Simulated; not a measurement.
# NbCl6Sn, PBE: a self-consistent calculation at fixed positions

Program: an electronic-structure code (development build), plane waves with its own PAW datasets. The cell is a known structure type with other elements put in, then strained and with its atoms displaced. It was generated, and needn't be a real material.

## Input

Lengths are in Å, energies in eV and positions fractional. Keys for the starting density, mixing and convergence are left out.

```yaml
crystal:
  lattice:
    - [6.425727, -0.178253, 0.103655]
    - [-3.367235, 5.860519, -0.082087]
    - [-3.172901, 1.982108, 5.947584]
  atoms:
    - { symbol: Nb, position: [0.49239, 0.502863, 0.493378] }
    - { symbol: Cl, position: [0.41362, 0.9801, 0.235038] }
    - { symbol: Cl, position: [0.014685, 0.1957, 0.248567] }
    - { symbol: Cl, position: [0.817815, 0.58572, 0.264495] }
    - { symbol: Cl, position: [0.597978, 0.028867, 0.759683] }
    - { symbol: Cl, position: [0.991381, 0.825062, 0.736546] }
    - { symbol: Cl, position: [0.189278, 0.416069, 0.753514] }
    - { symbol: Sn, position: [0.010047, 0.992578, 0.01893] }
kpoints:
  mp_grid: { grid: [4, 3, 3], shift: [0.0, 0.5, 0.5] }
magnetization:
  spin_polarized: false
scf:
  occupations: { method: methfessel_paxton, width: 0.0566 }
  lower_state_search: "off"
hamiltonian:
  pseudopotentials: { kind: paw }
  xc: pbe
basis:
  ecutwfc: 420
```

## Result

- Free energy: -17056.7114 eV per cell, -2132.0889 eV per atom (its zero depends on the PAW datasets)
- Energy extrapolated to zero smearing: -17056.7100 eV per cell
- Valence electrons: 69
- k-points at the start of the run: 19
- Spin: not polarised

Electrons near each atom are the smooth valence density's integral over a sphere (radii in Å: Nb 1.40, Cl 1.28, Sn 1.40). The spheres may overlap, only waves up to 11 Å⁻¹ are summed, and the values aren't ionic charges.

| Atom | Electrons |
|---|---|
| Nb 1 | 10.68 |
| Cl 2 | 6.20 |
| Cl 3 | 6.16 |
| Cl 4 | 6.18 |
| Cl 5 | 6.15 |
| Cl 6 | 6.13 |
| Cl 7 | 6.15 |
| Sn 8 | 12.18 |

Long-wave Fourier components of the smooth valence density, as its integral over the cell times exp(-iG·r), in electrons:

| h k l | d, Å | Re | Im |
|---|---|---|---|
| 0 0 1 | 6.007 | 1.20 | -1.70 |
| 0 1 0 | 5.505 | 7.20 | 0.15 |
| 1 -1 -1 | 5.419 | 6.02 | 0.24 |
| 1 0 0 | 5.277 | 7.44 | -1.15 |
| 1 -1 0 | 4.914 | 16.8 | -0.24 |
| 0 1 1 | 4.836 | 18.4 | -0.73 |
| 1 0 -1 | 4.638 | 15.4 | 0.01 |
| 0 1 -1 | 3.566 | 19.7 | -0.02 |
| 1 0 1 | 3.519 | 18.0 | -1.46 |
| 1 -1 -2 | 3.490 | 19.6 | 0.68 |
| 1 -2 -1 | 3.379 | 5.57 | -0.68 |
| 1 1 0 | 3.221 | 6.30 | 0.41 |
| 2 -1 -1 | 3.208 | 4.57 | 0.58 |
| 1 -1 1 | 3.098 | -3.50 | -1.58 |

This state isn't known to be the ground state.
